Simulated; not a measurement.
# Rh5P4Mg, PBE: a self-consistent calculation at fixed positions

Program: an electronic-structure code (development build), plane waves with its own PAW datasets. The cell is a crystal's, with a point defect. It was generated, and needn't be a real material.

## Input

Lengths are in Å, energies in eV and positions fractional. Keys for the starting density, mixing and convergence are left out.

```yaml
crystal:
  lattice:
    - [3.653915, 6.339551, 0.096415]
    - [-3.328198, 6.151498, 0.064464]
    - [0.015996, 0.046501, 3.557004]
  atoms:
    - { symbol: Rh, position: [0.230325, 0.587266, 0.549235] }
    - { symbol: Rh, position: [0.622689, 0.184025, 0.502839] }
    - { symbol: Rh, position: [0.178064, 0.220957, 0.523861] }
    - { symbol: Rh, position: [0.540674, 0.920788, 0.084669] }
    - { symbol: Rh, position: [0.896551, 0.515647, 0.936596] }
    - { symbol: P, position: [0.334236, 0.352582, 0.000354] }
    - { symbol: Mg, position: [0.013613, 0.998109, 0.061986] }
    - { symbol: P, position: [0.812398, 0.371372, 0.457855] }
    - { symbol: P, position: [0.39337, 0.813204, 0.567461] }
    - { symbol: P, position: [0.81968, 0.819065, 0.487697] }
kpoints:
  mp_grid: { grid: [3, 3, 5], shift: [0.0, 0.0, 0.0] }
magnetization:
  spin_polarized: false
scf:
  occupations: { method: fermi_dirac }
  lower_state_search: "off"
hamiltonian:
  pseudopotentials: { kind: paw }
  xc: pbe
basis:
  ecutwfc: 420
```

## Result

- Free energy: -36966.2540 eV per cell, -3696.6254 eV per atom (its zero depends on the PAW datasets)
- Energy extrapolated to zero smearing: -36966.1962 eV per cell
- Valence electrons: 115
- k-points at the start of the run: 23
- Spin: not polarised

Electrons near each atom are the smooth valence density's integral over a sphere (radii in Å: Rh 1.40, P 1.39, Mg 1.40). The spheres may overlap, only waves up to 11 Å⁻¹ are summed, and the values aren't ionic charges.

| Atom | Electrons |
|---|---|
| Rh 1 | 16.59 |
| Rh 2 | 16.57 |
| Rh 3 | 16.54 |
| Rh 4 | 16.52 |
| Rh 5 | 16.60 |
| P 6 | 5.18 |
| Mg 7 | 8.90 |
| P 8 | 5.05 |
| P 9 | 4.70 |
| P 10 | 5.05 |

Long-wave Fourier components of the smooth valence density, as its integral over the cell times exp(-iG·r), in electrons:

| h k l | d, Å | Re | Im |
|---|---|---|---|
| 1 1 0 | 6.237 | -20.6 | 5.98 |
| 1 0 0 | 6.229 | 2.01 | -4.46 |
| 0 1 0 | 5.955 | 1.22 | -10.7 |
| 2 1 0 | 3.658 | 5.63 | -15.5 |
| 0 0 1 | 3.556 | -11.5 | 1.54 |
| 1 2 0 | 3.491 | 2.81 | -1.81 |
| 1 -1 0 | 3.487 | -16.6 | 8.01 |
| 1 1 1 | 3.124 | -12.6 | -18.7 |
| 2 2 0 | 3.119 | 4.82 | 34.6 |
| 1 0 1 | 3.115 | 10.5 | 22.9 |
| 2 0 0 | 3.115 | -0.68 | -12.2 |
| 1 0 -1 | 3.062 | 1.84 | 10.3 |
| 0 1 1 | 3.060 | 7.34 | 3.61 |
| 1 1 -1 | 3.056 | -9.95 | -17.1 |

This state isn't known to be the ground state.
